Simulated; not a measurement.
# Gd2Cd6Ga3, r2SCAN: a self-consistent calculation at fixed positions

Program: an electronic-structure code (development build), plane waves with its own PAW datasets. The cell is a known structure type with other elements put in, at an estimated volume. It was generated, and needn't be a real material.

## Input

Lengths are in Å, energies in eV and positions fractional. Keys for the starting density, mixing and convergence are left out.

```yaml
crystal:
  lattice:
    - [4.126365, 7.147074, 0.0]
    - [-4.126365, 7.147074, 0.0]
    - [0.0, 0.0, 4.379091]
  atoms:
    - { symbol: Gd, position: [0.3333, 0.3334, 0.0] }
    - { symbol: Gd, position: [0.6667, 0.6666, 0.0] }
    - { symbol: Cd, position: [0.7128, 0.2872, 0.5] }
    - { symbol: Cd, position: [0.2872, 0.0, 0.5] }
    - { symbol: Cd, position: [0.0, 0.7128, 0.5] }
    - { symbol: Ga, position: [0.3871, 0.6129, 0.5] }
    - { symbol: Ga, position: [0.6129, 0.0, 0.5] }
    - { symbol: Ga, position: [0.0, 0.3871, 0.5] }
    - { symbol: Cd, position: [0.1916, 0.8084, 0.0] }
    - { symbol: Cd, position: [0.8084, 0.0, 0.0] }
    - { symbol: Cd, position: [0.0, 0.1916, 0.0] }
kpoints:
  mp_grid: { grid: [3, 3, 4], shift: [0.0, 0.0, 0.5] }
magnetization:
  spin_polarized: false
scf:
  occupations: { method: fermi_dirac }
  lower_state_search: standard
hamiltonian:
  pseudopotentials: { kind: paw }
  xc: r2scan
basis:
  ecutwfc: 500
```

## Result

- Free energy: -79659.8152 eV per cell, -7241.8014 eV per atom (its zero depends on the PAW datasets)
- Energy extrapolated to zero smearing: -79659.6443 eV per cell
- Valence electrons: 195
- k-points at the start of the run: 18 (the crystal's symmetry wasn't imposed)
- Spin: not polarised

Electrons near each atom are the smooth valence density's integral over a sphere (radii in Å: Gd 1.40, Cd 1.40, Ga 1.40). The spheres may overlap, only waves up to 11 Å⁻¹ are summed, and the values aren't ionic charges.

| Atom | Electrons |
|---|---|
| Gd 1 | 15.70 |
| Gd 2 | 15.70 |
| Cd 3 | 18.76 |
| Cd 4 | 18.76 |
| Cd 5 | 18.76 |
| Ga 6 | 12.02 |
| Ga 7 | 12.02 |
| Ga 8 | 12.02 |
| Cd 9 | 18.92 |
| Cd 10 | 18.92 |
| Cd 11 | 18.92 |

Long-wave Fourier components of the smooth valence density, as its integral over the cell times exp(-iG·r), in electrons:

| h k l | d, Å | Re | Im |
|---|---|---|---|
| 1 1 0 | 7.147 | 19.4 | 0.00 |
| 0 1 0 | 7.147 | 19.4 | 0.00 |
| 1 0 0 | 7.147 | 19.4 | 0.00 |
| 0 0 1 | 4.379 | -5.41 | 0.00 |
| 1 2 0 | 4.126 | -10.4 | 5.11 |
| 2 1 0 | 4.126 | -10.4 | -5.11 |
| 1 -1 0 | 4.126 | -10.4 | 5.11 |
| 1 1 1 | 3.734 | 11.0 | 0.00 |
| 1 1 -1 | 3.734 | 11.0 | 0.00 |
| 0 1 1 | 3.734 | 11.0 | 0.00 |
| 0 1 -1 | 3.734 | 11.0 | 0.00 |
| 1 0 1 | 3.734 | 11.0 | 0.00 |
| 1 0 -1 | 3.734 | 11.0 | 0.00 |
| 2 2 0 | 3.574 | -17.9 | 0.00 |

This state isn't known to be the ground state.
